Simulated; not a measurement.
# Lu4In4Rh4, r2SCAN: a self-consistent calculation at fixed positions

Program: an electronic-structure code (development build), plane waves with its own PAW datasets. The cell is a crystal's, with a point defect. It was generated, and needn't be a real material.

## Input

Lengths are in Å, energies in eV and positions fractional. Keys for the starting density, mixing and convergence are left out.

```yaml
crystal:
  lattice:
    - [6.99989, -0.009973, -0.012513]
    - [-0.005969, 4.154984, 0.001663]
    - [-0.015375, 0.003414, 8.368989]
  atoms:
    - { symbol: Lu, position: [0.008952, 0.26474, 0.840472] }
    - { symbol: Lu, position: [0.49815, 0.660572, 0.318987] }
    - { symbol: Lu, position: [0.566635, 0.230816, 0.689764] }
    - { symbol: Lu, position: [0.024923, 0.771639, 0.177201] }
    - { symbol: In, position: [0.122945, 0.258644, 0.416753] }
    - { symbol: In, position: [0.362294, 0.768082, 0.968375] }
    - { symbol: Rh, position: [0.671452, 0.222601, 0.014188] }
    - { symbol: In, position: [0.899502, 0.819471, 0.566409] }
    - { symbol: Rh, position: [0.725021, 0.193451, 0.368161] }
    - { symbol: Rh, position: [0.679529, 0.716528, 0.878865] }
    - { symbol: In, position: [0.2593, 0.289675, 0.122971] }
    - { symbol: Rh, position: [0.233495, 0.815943, 0.594783] }
kpoints:
  mp_grid: { grid: [3, 4, 2], shift: [0.0, 0.5, 0.5] }
magnetization:
  spin_polarized: false
scf:
  occupations: { method: fermi_dirac, width: 0.0297 }
  lower_state_search: "off"
hamiltonian:
  pseudopotentials: { kind: paw }
  xc: r2scan
basis:
  ecutwfc: 500
```

## Result

- Free energy: -107084.2658 eV per cell, -8923.6888 eV per atom (its zero depends on the PAW datasets)
- Energy extrapolated to zero smearing: -107084.2517 eV per cell
- Valence electrons: 220
- k-points at the start of the run: 12
- Spin: not polarised

Electrons near each atom are the smooth valence density's integral over a sphere (radii in Å: Lu 1.40, In 1.40, Rh 1.40). The spheres may overlap, only waves up to 11 Å⁻¹ are summed, and the values aren't ionic charges.

| Atom | Electrons |
|---|---|
| Lu 1 | 22.86 |
| Lu 2 | 22.99 |
| Lu 3 | 22.95 |
| Lu 4 | 23.01 |
| In 5 | 11.84 |
| In 6 | 11.97 |
| Rh 7 | 16.48 |
| In 8 | 11.85 |
| Rh 9 | 16.40 |
| Rh 10 | 16.76 |
| In 11 | 12.16 |
| Rh 12 | 16.43 |

Long-wave Fourier components of the smooth valence density, as the integral over the cell of the density times exp(-iG·r), in electrons:

| h k l | d, Å | Re | Im |
|---|---|---|---|
| 0 0 1 | 8.369 | 6.90 | -1.13 |
| 1 0 0 | 7.000 | -3.74 | 10.2 |
| 1 0 -1 | 5.379 | 16.5 | 6.55 |
| 1 0 1 | 5.360 | -7.05 | 2.25 |
| 0 0 2 | 4.184 | -10.5 | 11.0 |
| 0 1 0 | 4.155 | 4.39 | -4.06 |
| 0 1 1 | 3.723 | 18.3 | 4.93 |
| 0 1 -1 | 3.720 | -32.2 | -12.6 |
| 1 0 -2 | 3.597 | 28.6 | 5.55 |
| 1 0 2 | 3.586 | -22.9 | -12.8 |
| 1 -1 0 | 3.577 | -8.71 | 4.08 |
| 1 1 0 | 3.568 | 30.2 | 2.89 |
| 2 0 0 | 3.500 | 22.5 | -38.0 |
| 1 -1 -1 | 3.292 | -4.65 | 19.1 |

This state isn't known to be the ground state.
